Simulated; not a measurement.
# Os2B2Y, PBE with spin-orbit coupling: a self-consistent calculation at fixed positions

Program: an electronic-structure code (development build), plane waves with its own PAW datasets. The cell is a known structure type with other elements put in, at an estimated volume. It was generated, and needn't be a real material.

## Input

Lengths are in Å, energies in eV and positions fractional. Keys for the starting density, mixing and convergence are left out.

```yaml
crystal:
  lattice:
    - [0.0, 3.639066, 0.0]
    - [3.639066, 0.0, 0.0]
    - [1.819533, 1.819533, -4.764592]
  atoms:
    - { symbol: Os, position: [0.75, 0.25, 0.5], spin: 2, spin_axis: [0.33601, 0.33601, -0.87988] }
    - { symbol: Os, position: [0.25, 0.75, 0.5], spin: 2, spin_axis: [0.33601, 0.33601, -0.87988] }
    - { symbol: B, position: [0.378, 0.378, 0.244] }
    - { symbol: B, position: [0.622, 0.622, 0.756] }
    - { symbol: "Y", position: [0.0, 0.0, 0.0] }
kpoints:
  mp_grid: { grid: [5, 5, 4], shift: [0.5, 0.5, 0.0] }
magnetization:
  noncollinear: true
  spin_orbit: true
scf:
  occupations: { method: fermi_dirac }
hamiltonian:
  pseudopotentials: { kind: paw_fr }
  xc: pbe
basis:
  ecutwfc: 420
```

## Result

- Free energy: -26990.1122 eV per cell, -5398.0224 eV per atom (its zero depends on the PAW datasets)
- Energy extrapolated to zero smearing: -26990.0580 eV per cell
- Valence electrons: 49
- k-points at the start of the run: 33
- Spin: spinor wavefunctions, with every site's spin moment under 0.01 μB

Electrons near each atom are the smooth valence density's integral over a sphere (radii in Å: Os 1.40, B 1.15, Y 1.40). The spheres may overlap, only waves up to 11 Å⁻¹ are summed, and the values aren't ionic charges.

| Atom | Electrons |
|---|---|
| Os 1 | 15.53 |
| Os 2 | 15.53 |
| B 3 | 3.14 |
| B 4 | 3.14 |
| Y 5 | 9.13 |

Long-wave Fourier components of the smooth valence density, as its integral over the cell times exp(-iG·r), in electrons:

| h k l | d, Å | Re | Im |
|---|---|---|---|
| 0 0 1 | 4.765 | -17.2 | 0.00 |
| 0 1 0 | 3.400 | 3.67 | 0.00 |
| 0 1 1 | 3.400 | 3.67 | 0.00 |
| 1 0 0 | 3.400 | 3.67 | 0.00 |
| 1 0 1 | 3.400 | 3.67 | 0.00 |
| 1 1 1 | 2.573 | -8.71 | 0.00 |
| 1 -1 0 | 2.573 | -8.71 | 0.00 |
| 0 1 2 | 2.393 | 5.09 | 0.00 |
| 0 1 -1 | 2.393 | 5.09 | 0.00 |
| 1 0 2 | 2.393 | 5.09 | 0.00 |
| 1 0 -1 | 2.393 | 5.09 | 0.00 |
| 0 0 2 | 2.382 | 15.6 | 0.00 |
| 1 1 0 | 2.264 | 16.2 | 0.00 |
| 1 1 2 | 2.264 | 16.2 | 0.00 |

This state isn't known to be the ground state.
